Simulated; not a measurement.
# SeBi2O2, a composed functional: a self-consistent calculation at fixed positions

Program: an electronic-structure code (development build), plane waves with its own PAW datasets. The cell is strained, with displaced atoms. It was generated, and needn't be a real material.

## Input

Lengths are in Å, energies in eV and positions fractional. Keys for the starting density, mixing and convergence are left out.

```yaml
crystal:
  lattice:
    - [0.09192, 3.985005, -0.117303]
    - [3.900606, 0.09192, 0.052925]
    - [1.913204, 2.222557, -6.57324]
  atoms:
    - { symbol: Se, position: [0.009119, 0.994584, 0.002415] }
    - { symbol: Bi, position: [0.365327, 0.339358, 0.287881] }
    - { symbol: Bi, position: [0.635613, 0.645114, 0.711603] }
    - { symbol: O, position: [0.501792, 0.994067, 0.001343] }
    - { symbol: O, position: [0.996181, 0.496517, 0.993981] }
kpoints:
  mp_grid: { grid: [5, 5, 3], shift: [0.0, 0.5, 0.0] }
magnetization:
  spin_polarized: false
scf:
  occupations: { method: fermi_dirac }
  lower_state_search: "off"
hamiltonian:
  pseudopotentials: { kind: paw }
  xc: { exchange: { b88: 0.65, rpw86: 0.35 }, correlation: lyp }
basis:
  ecutwfc: 420
```

## Result

- Free energy: -31503.0394 eV per cell, -6300.6079 eV per atom (its zero depends on the PAW datasets)
- Energy extrapolated to zero smearing: -31503.0036 eV per cell
- Valence electrons: 58
- k-points at the start of the run: 38
- Spin: not polarised

Electrons near each atom are the smooth valence density's integral over a sphere (radii in Å: Se 1.40, Bi 1.40, O 0.95). The spheres may overlap, only waves up to 11 Å⁻¹ are summed, and the values aren't ionic charges.

| Atom | Electrons |
|---|---|
| Se 1 | 15.49 |
| Bi 2 | 12.60 |
| Bi 3 | 12.60 |
| O 4 | 5.68 |
| O 5 | 5.71 |

Long-wave Fourier components of the smooth valence density, as the integral over the cell of the density times exp(-iG·r), in electrons:

| h k l | d, Å | Re | Im |
|---|---|---|---|
| 0 0 1 | 6.531 | 19.6 | -0.07 |
| 1 0 1 | 3.868 | 1.12 | -0.46 |
| 0 1 0 | 3.763 | 1.24 | -0.04 |
| 1 0 0 | 3.744 | -0.47 | -0.47 |
| 0 1 1 | 3.705 | -0.37 | -0.54 |
| 0 0 2 | 3.265 | 5.34 | -0.11 |
| 1 0 2 | 3.026 | 25.4 | -0.36 |
| 0 1 -1 | 2.945 | 24.8 | 1.47 |
| 0 1 2 | 2.864 | 23.6 | 0.40 |
| 1 0 -1 | 2.854 | 23.5 | -0.53 |
| 1 1 1 | 2.852 | 16.7 | -0.14 |
| 1 -1 0 | 2.719 | 15.6 | -1.46 |
| 1 1 2 | 2.634 | -1.37 | -1.21 |
| 1 1 0 | 2.594 | -1.32 | -0.65 |

This state isn't known to be the ground state.
